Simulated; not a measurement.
# SrNb3O6, PBE: a self-consistent calculation at fixed positions

Program: an electronic-structure code (development build), plane waves with its own PAW datasets. The cell is a known structure type with other elements put in, at an estimated volume. It was generated, and needn't be a real material.

## Input

Lengths are in Å, energies in eV and positions fractional. Keys for the starting density, mixing and convergence are left out.

```yaml
crystal:
  lattice:
    - [5.563799, 3.212262, 1.133821]
    - [-5.563799, 3.212262, 1.133821]
    - [0.0, -6.424523, 1.133821]
  atoms:
    - { symbol: Sr, position: [0.7871, 0.7871, 0.7871] }
    - { symbol: Nb, position: [0.2862, 0.2863, 0.7965] }
    - { symbol: Nb, position: [0.7965, 0.2862, 0.2863] }
    - { symbol: Nb, position: [0.2863, 0.7965, 0.2862] }
    - { symbol: O, position: [0.0235, 0.7626, 0.5386] }
    - { symbol: O, position: [0.5386, 0.0235, 0.7626] }
    - { symbol: O, position: [0.7626, 0.5386, 0.0235] }
    - { symbol: O, position: [0.5386, 0.7626, 0.0235] }
    - { symbol: O, position: [0.7626, 0.0235, 0.5386] }
    - { symbol: O, position: [0.0235, 0.5386, 0.7626] }
kpoints:
  mp_grid: { grid: [6, 6, 6], shift: [0.5, 0.5, 0.5] }
magnetization:
  spin_polarized: false
scf:
  occupations: { method: cold, width: 0.056 }
  lower_state_search: "off"
hamiltonian:
  pseudopotentials: { kind: paw }
  xc: pbe
basis:
  ecutwfc: 420
```

## Result

- Free energy: -20603.8121 eV per cell, -2060.3812 eV per atom (its zero depends on the PAW datasets)
- Energy extrapolated to zero smearing: -20603.8119 eV per cell
- Valence electrons: 85
- k-points at the start of the run: 38
- Spin: not polarised

Electrons near each atom are the smooth valence density's integral over a sphere (radii in Å: Sr 1.40, Nb 1.40, O 0.95). The spheres may overlap, only waves up to 11 Å⁻¹ are summed, and the values aren't ionic charges.

| Atom | Electrons |
|---|---|
| Sr 1 | 8.16 |
| Nb 2 | 12.00 |
| Nb 3 | 12.00 |
| Nb 4 | 12.00 |
| O 5 | 5.81 |
| O 6 | 5.81 |
| O 7 | 5.81 |
| O 8 | 5.81 |
| O 9 | 5.81 |
| O 10 | 5.81 |

Long-wave Fourier components of the smooth valence density, as its integral over the cell times exp(-iG·r), in electrons:

| h k l | d, Å | Re | Im |
|---|---|---|---|
| 0 1 -1 | 5.564 | -12.7 | 0.01 |
| 1 0 -1 | 5.564 | -12.7 | -0.01 |
| 1 -1 0 | 5.564 | -12.7 | 0.01 |
| 1 1 -2 | 3.212 | 4.08 | -0.68 |
| 2 -1 -1 | 3.212 | 4.08 | 0.68 |
| 1 -2 1 | 3.212 | 4.08 | -0.68 |
| 0 0 1 | 3.208 | 0.88 | 7.92 |
| 0 1 0 | 3.208 | 0.88 | 7.92 |
| 1 0 0 | 3.208 | 0.88 | 7.92 |
| 0 2 -2 | 2.782 | 14.3 | 0.00 |
| 2 0 -2 | 2.782 | 14.3 | 0.00 |
| 2 -2 0 | 2.782 | 14.3 | 0.00 |
| 1 -1 1 | 2.779 | 6.87 | 13.3 |
| 1 -1 -1 | 2.779 | 6.87 | -13.3 |

This state isn't known to be the ground state.
